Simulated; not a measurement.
# Br4Be2, a composed functional: a self-consistent calculation at fixed positions

Program: an electronic-structure code (development build), plane waves with its own PAW datasets. The cell is strained, with displaced atoms. It was generated, and needn't be a real material.

## Input

Lengths are in Å, energies in eV and positions fractional. Keys for the starting density, mixing and convergence are left out.

```yaml
crystal:
  lattice:
    - [-0.035624, -0.023068, 5.423652]
    - [5.592038, 0.044772, -0.035791]
    - [2.855657, 5.274689, -2.751373]
  atoms:
    - { symbol: Br, position: [0.142467, 0.098107, 0.231956] }
    - { symbol: Br, position: [0.890743, 0.891811, 0.792329] }
    - { symbol: Br, position: [0.375677, 0.317356, 0.785711] }
    - { symbol: Br, position: [0.605121, 0.667004, 0.225668] }
    - { symbol: Be, position: [0.252735, 0.014043, 0.003113] }
    - { symbol: Be, position: [0.754956, 0.987725, 0.018469] }
kpoints:
  mp_grid: { grid: [4, 4, 4], shift: [0.5, 0.5, 0.5] }
magnetization:
  spin_polarized: false
scf:
  occupations: { method: fermi_dirac }
  lower_state_search: "off"
hamiltonian:
  pseudopotentials: { kind: paw }
  xc: { exchange: r2scan, correlation: pbesol }
basis:
  ecutwfc: 500
```

## Result

- Free energy: -11391.0237 eV per cell, -1898.5040 eV per atom (its zero depends on the PAW datasets)
- Energy extrapolated to zero smearing: -11391.0237 eV per cell
- Valence electrons: 32
- k-points at the start of the run: 32
- Spin: not polarised

Electrons near each atom are the smooth valence density's integral over a sphere (radii in Å: Br 1.40, Be 1.31). The spheres may overlap, only waves up to 11 Å⁻¹ are summed, and the values aren't ionic charges.

| Atom | Electrons |
|---|---|
| Br 1 | 6.26 |
| Br 2 | 6.24 |
| Br 3 | 6.29 |
| Br 4 | 6.26 |
| Be 5 | 2.62 |
| Be 6 | 2.20 |

Long-wave Fourier components of the smooth valence density, as its integral over the cell times exp(-iG·r), in electrons:

| h k l | d, Å | Re | Im |
|---|---|---|---|
| 0 0 1 | 5.240 | 6.40 | -0.38 |
| 0 1 1 | 4.966 | 5.80 | 0.16 |
| 0 1 0 | 4.901 | 5.70 | 0.04 |
| 1 0 -1 | 4.833 | 0.37 | -1.03 |
| 1 0 0 | 4.800 | -0.48 | -1.20 |
| 1 -1 -1 | 3.918 | 1.24 | -0.28 |
| 1 1 0 | 3.868 | -1.09 | -0.35 |
| 1 -1 -2 | 3.164 | -11.7 | -0.66 |
| 1 1 1 | 3.120 | -12.0 | 0.39 |
| 1 -1 0 | 3.112 | 11.8 | -0.81 |
| 1 1 -1 | 3.104 | 11.4 | 0.77 |
| 0 1 2 | 2.984 | -0.37 | 0.44 |
| 1 0 -2 | 2.948 | 0.25 | 0.19 |
| 0 1 -1 | 2.942 | -0.45 | 0.02 |

This state isn't known to be the ground state.
